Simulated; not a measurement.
# HS2Rb, PBE: a self-consistent calculation at fixed positions

Program: an electronic-structure code (development build), plane waves with its own PAW datasets. The cell is a known structure type with other elements put in, at an estimated volume. It was generated, and needn't be a real material.

## Input

Lengths are in Å, energies in eV and positions fractional. Keys for the starting density, mixing and convergence are left out.

```yaml
crystal:
  lattice:
    - [1.914715, 3.316379, 0.0]
    - [-1.914715, 3.316379, 0.0]
    - [0.0, -2.210919, 7.223146]
  atoms:
    - { symbol: H, position: [0.5, 0.5, 0.5] }
    - { symbol: S, position: [0.2309, 0.2309, 0.6927] }
    - { symbol: S, position: [0.7691, 0.7691, 0.3073] }
    - { symbol: Rb, position: [0.0, 0.0, 0.0] }
kpoints:
  mp_grid: { grid: [6, 6, 3], shift: [0.5, 0.5, 0.5] }
magnetization:
  spin_polarized: false
scf:
  occupations: { method: fermi_dirac, width: 0.1045 }
  lower_state_search: "off"
hamiltonian:
  pseudopotentials: { kind: paw }
  xc: pbe
basis:
  ecutwfc: 420
```

## Result

- Free energy: -5083.9312 eV per cell, -1270.9828 eV per atom (its zero depends on the PAW datasets)
- Energy extrapolated to zero smearing: -5083.8120 eV per cell
- Valence electrons: 22
- k-points at the start of the run: 33
- Spin: not polarised

Electrons near each atom are the smooth valence density's integral over a sphere (radii in Å: H 0.66, S 1.32, Rb 1.40). The spheres may overlap, only waves up to 11 Å⁻¹ are summed, and the values aren't ionic charges.

| Atom | Electrons |
|---|---|
| H 1 | 0.34 |
| S 2 | 4.92 |
| S 3 | 4.92 |
| Rb 4 | 7.52 |

Long-wave Fourier components of the smooth valence density, as its integral over the cell times exp(-iG·r), in electrons:

| h k l | d, Å | Re | Im |
|---|---|---|---|
| 0 0 1 | 7.223 | 2.97 | 0.00 |
| 0 0 2 | 3.612 | 0.57 | 0.00 |
| 0 1 0 | 3.278 | 4.80 | 0.00 |
| 1 1 -1 | 3.278 | 4.80 | 0.00 |
| 1 0 0 | 3.278 | 4.80 | 0.00 |
| 1 1 0 | 3.171 | -0.48 | 0.00 |
| 0 1 -1 | 3.171 | -0.47 | 0.00 |
| 1 0 -1 | 3.171 | -0.47 | 0.00 |
| 1 1 -2 | 2.829 | 8.40 | 0.00 |
| 0 1 1 | 2.829 | 8.40 | 0.00 |
| 1 0 1 | 2.829 | 8.40 | 0.00 |
| 0 1 -2 | 2.634 | 5.16 | 0.00 |
| 1 1 1 | 2.634 | 5.16 | 0.00 |
| 1 0 -2 | 2.634 | 5.16 | 0.00 |

This state isn't known to be the ground state.
